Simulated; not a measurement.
# Sc2F6, r2SCAN: a self-consistent calculation at fixed positions

Program: an electronic-structure code (development build), plane waves with its own PAW datasets. The cell is strained, with displaced atoms. It was generated, and needn't be a real material.

## Input

Lengths are in Å, energies in eV and positions fractional. Keys for the starting density, mixing and convergence are left out.

```yaml
crystal:
  lattice:
    - [2.540056, 4.319774, 0.027304]
    - [-2.46397, 4.275846, 0.131532]
    - [-0.12357, -2.7788, 4.719508]
  atoms:
    - { symbol: Sc, position: [0.98636, 0.003354, 0.012918] }
    - { symbol: Sc, position: [0.461608, 0.506358, 0.50033] }
    - { symbol: F, position: [0.829022, 0.249955, 0.712812] }
    - { symbol: F, position: [0.640176, 0.865418, 0.77393] }
    - { symbol: F, position: [0.249118, 0.622359, 0.773025] }
    - { symbol: F, position: [0.12605, 0.750793, 0.289437] }
    - { symbol: F, position: [0.388351, 0.10424, 0.253272] }
    - { symbol: F, position: [0.773058, 0.37206, 0.254685] }
kpoints:
  mp_grid: { grid: [4, 4, 4], shift: [0.0, 0.5, 0.0] }
magnetization:
  spin_polarized: false
scf:
  occupations: { method: methfessel_paxton, width: 0.0706 }
  lower_state_search: "off"
hamiltonian:
  pseudopotentials: { kind: paw }
  xc: r2scan
basis:
  ecutwfc: 500
```

## Result

- Free energy: -9154.9935 eV per cell, -1144.3742 eV per atom (its zero depends on the PAW datasets)
- Energy extrapolated to zero smearing: -9154.9935 eV per cell
- Valence electrons: 64
- k-points at the start of the run: 32
- Spin: not polarised

Electrons near each atom are the smooth valence density's integral over a sphere (radii in Å: Sc 1.40, F 0.96). The spheres may overlap, only waves up to 11 Å⁻¹ are summed, and the values aren't ionic charges.

| Atom | Electrons |
|---|---|
| Sc 1 | 10.35 |
| Sc 2 | 10.95 |
| F 3 | 6.83 |
| F 4 | 6.80 |
| F 5 | 6.80 |
| F 6 | 6.88 |
| F 7 | 6.78 |
| F 8 | 6.79 |

Long-wave Fourier components of the smooth valence density, as its integral over the cell times exp(-iG·r), in electrons:

| h k l | d, Å | Re | Im |
|---|---|---|---|
| 0 0 1 | 4.767 | -1.55 | -0.72 |
| 0 1 0 | 4.169 | 0.29 | 0.82 |
| 1 0 0 | 4.148 | -0.31 | 0.64 |
| 1 1 -1 | 4.072 | 0.21 | -1.54 |
| 1 0 -1 | 3.750 | 17.8 | 3.84 |
| 1 1 0 | 3.744 | 19.7 | 2.78 |
| 0 1 -1 | 3.591 | 19.0 | 2.53 |
| 0 1 1 | 2.822 | 7.43 | -0.47 |
| 1 0 1 | 2.740 | 4.29 | -0.13 |
| 1 1 -2 | 2.699 | 11.1 | 2.89 |
| 2 1 -1 | 2.505 | -1.63 | 3.92 |
| 1 -1 0 | 2.500 | -5.17 | 1.62 |
| 1 2 -1 | 2.465 | -3.71 | -0.70 |
| 1 1 1 | 2.422 | -4.16 | 0.39 |

This state isn't known to be the ground state.
